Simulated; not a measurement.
# P3Zr2Se7, r2SCAN: a self-consistent calculation at fixed positions

Program: an electronic-structure code (development build), plane waves with its own PAW datasets. The cell is a known structure type with other elements put in, then strained and with its atoms displaced. It was generated, and needn't be a real material.

## Input

Lengths are in Å, energies in eV and positions fractional. Keys for the starting density, mixing and convergence are left out.

```yaml
crystal:
  lattice:
    - [-0.003232, 4.940777, 0.005641]
    - [4.953881, -0.003232, -0.001406]
    - [2.478911, 2.454382, -12.6355]
  atoms:
    - { symbol: P, position: [0.98629, 0.987686, 0.004194] }
    - { symbol: P, position: [0.18282, 0.165188, 0.641669] }
    - { symbol: P, position: [0.808068, 0.828649, 0.358854] }
    - { symbol: Zr, position: [0.410724, 0.396022, 0.199889] }
    - { symbol: Zr, position: [0.592555, 0.58467, 0.806115] }
    - { symbol: Se, position: [0.885331, 0.415223, 0.197962] }
    - { symbol: Se, position: [0.426511, 0.915652, 0.188351] }
    - { symbol: Se, position: [0.106097, 0.603876, 0.808217] }
    - { symbol: Se, position: [0.580343, 0.081859, 0.81118] }
    - { symbol: Se, position: [0.298604, 0.312432, 0.39842] }
    - { symbol: Se, position: [0.694958, 0.701021, 0.602236] }
    - { symbol: Se, position: [0.500922, 0.497221, 0.007211] }
kpoints:
  mp_grid: { grid: [4, 4, 2], shift: [0.0, 0.5, 0.0] }
magnetization:
  spin_polarized: false
scf:
  occupations: { method: fermi_dirac }
  lower_state_search: "off"
hamiltonian:
  pseudopotentials: { kind: paw }
  xc: r2scan
basis:
  ecutwfc: 500
```

## Result

- Free energy: -49009.1664 eV per cell, -4084.0972 eV per atom (its zero depends on the PAW datasets)
- Energy extrapolated to zero smearing: -49008.9832 eV per cell
- Valence electrons: 151
- k-points at the start of the run: 16
- Spin: not polarised

Electrons near each atom are the smooth valence density's integral over a sphere (radii in Å: P 1.39, Zr 1.40, Se 1.40). The spheres may overlap, only waves up to 11 Å⁻¹ are summed, and the values aren't ionic charges.

| Atom | Electrons |
|---|---|
| P 1 | 3.64 |
| P 2 | 3.60 |
| P 3 | 3.62 |
| Zr 4 | 10.51 |
| Zr 5 | 10.38 |
| Se 6 | 15.17 |
| Se 7 | 15.13 |
| Se 8 | 15.15 |
| Se 9 | 15.13 |
| Se 10 | 14.84 |
| Se 11 | 14.81 |
| Se 12 | 15.12 |

Long-wave Fourier components of the smooth valence density, as its integral over the cell times exp(-iG·r), in electrons:

| h k l | d, Å | Re | Im |
|---|---|---|---|
| 0 0 1 | 12.638 | 19.1 | -1.10 |
| 0 0 2 | 6.319 | -33.4 | -0.16 |
| 0 1 1 | 4.862 | -30.2 | 2.29 |
| 0 1 0 | 4.861 | -30.0 | 1.10 |
| 1 0 0 | 4.851 | -34.5 | 1.48 |
| 1 0 1 | 4.847 | -26.7 | 1.83 |
| 0 1 2 | 4.271 | 10.4 | -0.69 |
| 0 1 -1 | 4.269 | 13.0 | -1.49 |
| 1 0 -1 | 4.266 | 3.29 | -0.34 |
| 1 0 2 | 4.258 | 14.2 | 1.21 |
| 0 0 3 | 4.213 | -29.9 | -0.10 |
| 0 1 3 | 3.539 | -16.1 | -0.39 |
| 1 0 -2 | 3.537 | -17.2 | -2.94 |
| 0 1 -2 | 3.537 | -15.9 | 0.74 |

This state isn't known to be the ground state.
